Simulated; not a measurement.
# La2GeMgO6, a composed functional: a self-consistent calculation at fixed positions

Program: an electronic-structure code (development build), plane waves with its own PAW datasets. The cell is strained, with displaced atoms. It was generated, and needn't be a real material.

## Input

Lengths are in Å, energies in eV and positions fractional. Keys for the starting density, mixing and convergence are left out.

```yaml
crystal:
  lattice:
    - [2.7166, 1.623202, 4.649488]
    - [-2.773295, 1.755056, 4.637435]
    - [0.085841, -3.248979, 4.59716]
  atoms:
    - { symbol: La, position: [0.732367, 0.752469, 0.758132] }
    - { symbol: Ge, position: [0.494887, 0.527974, 0.498913] }
    - { symbol: Mg, position: [0.006336, 0.002416, 0.006301] }
    - { symbol: O, position: [0.680714, 0.268039, 0.79809] }
    - { symbol: O, position: [0.778177, 0.666997, 0.299875] }
    - { symbol: O, position: [0.250288, 0.757773, 0.745295] }
    - { symbol: O, position: [0.221524, 0.335775, 0.714615] }
    - { symbol: O, position: [0.693794, 0.26189, 0.320989] }
    - { symbol: O, position: [0.33808, 0.756731, 0.21106] }
    - { symbol: La, position: [0.242032, 0.252541, 0.247417] }
kpoints:
  mp_grid: { grid: [4, 4, 4], shift: [0.5, 0.5, 0.0] }
magnetization:
  spin_polarized: false
scf:
  occupations: { method: fermi_dirac, width: 0.0171 }
  lower_state_search: "off"
hamiltonian:
  pseudopotentials: { kind: paw }
  xc:
    exchange: { pbe: { weight: 1.0, kappa: 1.286, mu: 0.2344 } }
    correlation: lyp
basis:
  ecutwfc: 420
```

## Result

- Free energy: -22207.4221 eV per cell, -2220.7422 eV per atom (its zero depends on the PAW datasets)
- Energy extrapolated to zero smearing: -22207.4221 eV per cell
- Valence electrons: 82
- k-points at the start of the run: 32
- Spin: not polarised

Electrons near each atom are the smooth valence density's integral over a sphere (radii in Å: La 1.40, Ge 1.40, Mg 1.40, O 0.95). The spheres may overlap, only waves up to 11 Å⁻¹ are summed, and the values aren't ionic charges.

| Atom | Electrons |
|---|---|
| La 1 | 8.12 |
| Ge 2 | 15.36 |
| Mg 3 | 9.39 |
| O 4 | 5.74 |
| O 5 | 5.84 |
| O 6 | 5.79 |
| O 7 | 5.74 |
| O 8 | 5.81 |
| O 9 | 5.81 |
| La 10 | 8.12 |

Long-wave Fourier components of the smooth valence density, as its integral over the cell times exp(-iG·r), in electrons:

| h k l | d, Å | Re | Im |
|---|---|---|---|
| 1 1 1 | 4.627 | -6.80 | 1.23 |
| 0 1 0 | 4.622 | -9.03 | 1.87 |
| 0 0 1 | 4.621 | -5.12 | 0.24 |
| 1 0 0 | 4.471 | -8.58 | -0.72 |
| 1 1 0 | 4.057 | 16.6 | -2.81 |
| 1 0 1 | 3.990 | 16.6 | -0.80 |
| 0 1 1 | 3.869 | 17.1 | -0.76 |
| 0 1 -1 | 2.881 | 17.4 | -0.05 |
| 1 2 1 | 2.837 | 15.5 | -3.65 |
| 1 1 2 | 2.814 | 15.1 | 1.48 |
| 2 1 1 | 2.810 | 16.4 | 1.72 |
| 1 0 -1 | 2.764 | 13.0 | -2.70 |
| 1 -1 0 | 2.743 | 13.3 | 0.28 |
| 1 2 0 | 2.461 | 9.05 | 1.49 |

This state isn't known to be the ground state.
